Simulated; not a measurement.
# CSe, a composed functional: a self-consistent calculation at fixed positions

Program: an electronic-structure code (development build), plane waves with its own PAW datasets. The cell is a known structure type with other elements put in, then strained and with its atoms displaced. It was generated, and needn't be a real material.

## Input

Lengths are in Å, energies in eV and positions fractional. Keys for the starting density, mixing and convergence are left out.

```yaml
crystal:
  lattice:
    - [-0.000475, 2.581056, 2.584868]
    - [2.582311, -0.000711, 2.585104]
    - [2.582273, 2.581254, -0.000673]
  atoms:
    - { symbol: C, position: [0.070227, 0.062258, 0.971199] }
    - { symbol: Se, position: [0.464218, 0.508119, 0.447127] }
kpoints:
  mp_grid: { grid: [6, 6, 6], shift: [0.0, 0.0, 0.0] }
magnetization:
  spin_polarized: false
scf:
  occupations: { method: methfessel_paxton, width: 0.1702 }
  lower_state_search: "off"
hamiltonian:
  pseudopotentials: { kind: paw }
  xc: { exchange: r2scan, correlation: pbe }
basis:
  ecutwfc: 500
```

## Result

- Free energy: -5725.0071 eV per cell, -2862.5036 eV per atom (its zero depends on the PAW datasets)
- Energy extrapolated to zero smearing: -5725.0072 eV per cell
- Valence electrons: 20
- k-points at the start of the run: 112
- Spin: not polarised

Electrons near each atom are the smooth valence density's integral over a sphere (radii in Å: C 1.06, Se 1.40). The spheres may overlap, only waves up to 11 Å⁻¹ are summed, and the values aren't ionic charges.

| Atom | Electrons |
|---|---|
| C 1 | 3.21 |
| Se 2 | 14.75 |

Long-wave Fourier components of the smooth valence density, as its integral over the cell times exp(-iG·r), in electrons:

| h k l | d, Å | Re | Im |
|---|---|---|---|
| 0 1 0 | 2.983 | -8.70 | -0.26 |
| 0 0 1 | 2.983 | -8.01 | -3.10 |
| 1 0 0 | 2.983 | -8.48 | -3.26 |
| 1 1 1 | 2.982 | -7.60 | -6.37 |
| 1 1 0 | 2.585 | 10.9 | 0.37 |
| 0 1 1 | 2.583 | 11.1 | 2.33 |
| 1 0 1 | 2.582 | 10.0 | 4.70 |
| 1 0 -1 | 1.827 | 7.73 | -1.22 |
| 0 1 -1 | 1.827 | 7.27 | -3.09 |
| 1 2 1 | 1.827 | 6.79 | 2.45 |
| 2 1 1 | 1.826 | 5.67 | 4.07 |
| 1 -1 0 | 1.826 | 7.64 | 1.90 |
| 1 1 2 | 1.826 | 5.45 | 4.92 |
| 1 1 -1 | 1.559 | -5.54 | 0.74 |

This state isn't known to be the ground state.
